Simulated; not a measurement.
# P2Ni2Y, a composed functional: a self-consistent calculation at fixed positions

Program: an electronic-structure code (development build), plane waves with its own PAW datasets. The cell matches entry 1538586 of the Crystallography Open Database, at 0.971 times its volume per atom.

## Input

Lengths are in Å, energies in eV and positions fractional. Keys for the starting density, mixing and convergence are left out.

```yaml
crystal:
  lattice:
    - [0.0, 3.821129, 0.0]
    - [3.821129, 0.0, 0.0]
    - [1.910565, 1.910565, -4.62021]
  atoms:
    - { symbol: P, position: [0.375, 0.375, 0.25] }
    - { symbol: P, position: [0.625, 0.625, 0.75] }
    - { symbol: Ni, position: [0.75, 0.25, 0.5] }
    - { symbol: Ni, position: [0.25, 0.75, 0.5] }
    - { symbol: "Y", position: [0.0, 0.0, 0.0] }
kpoints:
  mp_grid: { grid: [5, 5, 4], shift: [0.0, 0.0, 0.0] }
magnetization:
  spin_polarized: false
scf:
  occupations: { method: methfessel_paxton, width: 0.1253 }
  lower_state_search: "off"
hamiltonian:
  pseudopotentials: { kind: paw }
  xc: { exchange: r2scan, correlation: pbe }
basis:
  ecutwfc: 500
```

## Result

- Free energy: -17072.5375 eV per cell, -3414.5075 eV per atom (its zero depends on the PAW datasets)
- Energy extrapolated to zero smearing: -17072.5366 eV per cell
- Valence electrons: 57
- k-points at the start of the run: 33
- Spin: not polarised

Electrons near each atom are the smooth valence density's integral over a sphere (radii in Å: P 1.39, Ni 1.38, Y 1.40). The spheres may overlap, only waves up to 11 Å⁻¹ are summed, and the values aren't ionic charges.

| Atom | Electrons |
|---|---|
| P 1 | 5.27 |
| P 2 | 5.27 |
| Ni 3 | 18.40 |
| Ni 4 | 18.40 |
| Y 5 | 9.06 |

Long-wave Fourier components of the smooth valence density, as its integral over the cell times exp(-iG·r), in electrons:

| h k l | d, Å | Re | Im |
|---|---|---|---|
| 0 0 1 | 4.620 | -24.1 | 0.00 |
| 0 1 1 | 3.531 | 2.84 | 0.00 |
| 1 0 1 | 3.531 | 2.84 | 0.00 |
| 0 1 0 | 3.531 | 2.84 | 0.00 |
| 1 0 0 | 3.531 | 2.84 | 0.00 |
| 1 1 1 | 2.702 | -18.6 | 0.00 |
| 1 -1 0 | 2.702 | -18.6 | 0.00 |
| 0 1 2 | 2.398 | 5.20 | 0.00 |
| 0 1 -1 | 2.398 | 5.20 | 0.00 |
| 1 0 2 | 2.398 | 5.20 | 0.00 |
| 1 0 -1 | 2.398 | 5.20 | 0.00 |
| 1 1 2 | 2.332 | 27.3 | 0.00 |
| 1 1 0 | 2.332 | 27.3 | 0.00 |
| 1 -1 1 | 2.332 | 27.3 | 0.00 |

This state isn't known to be the ground state.
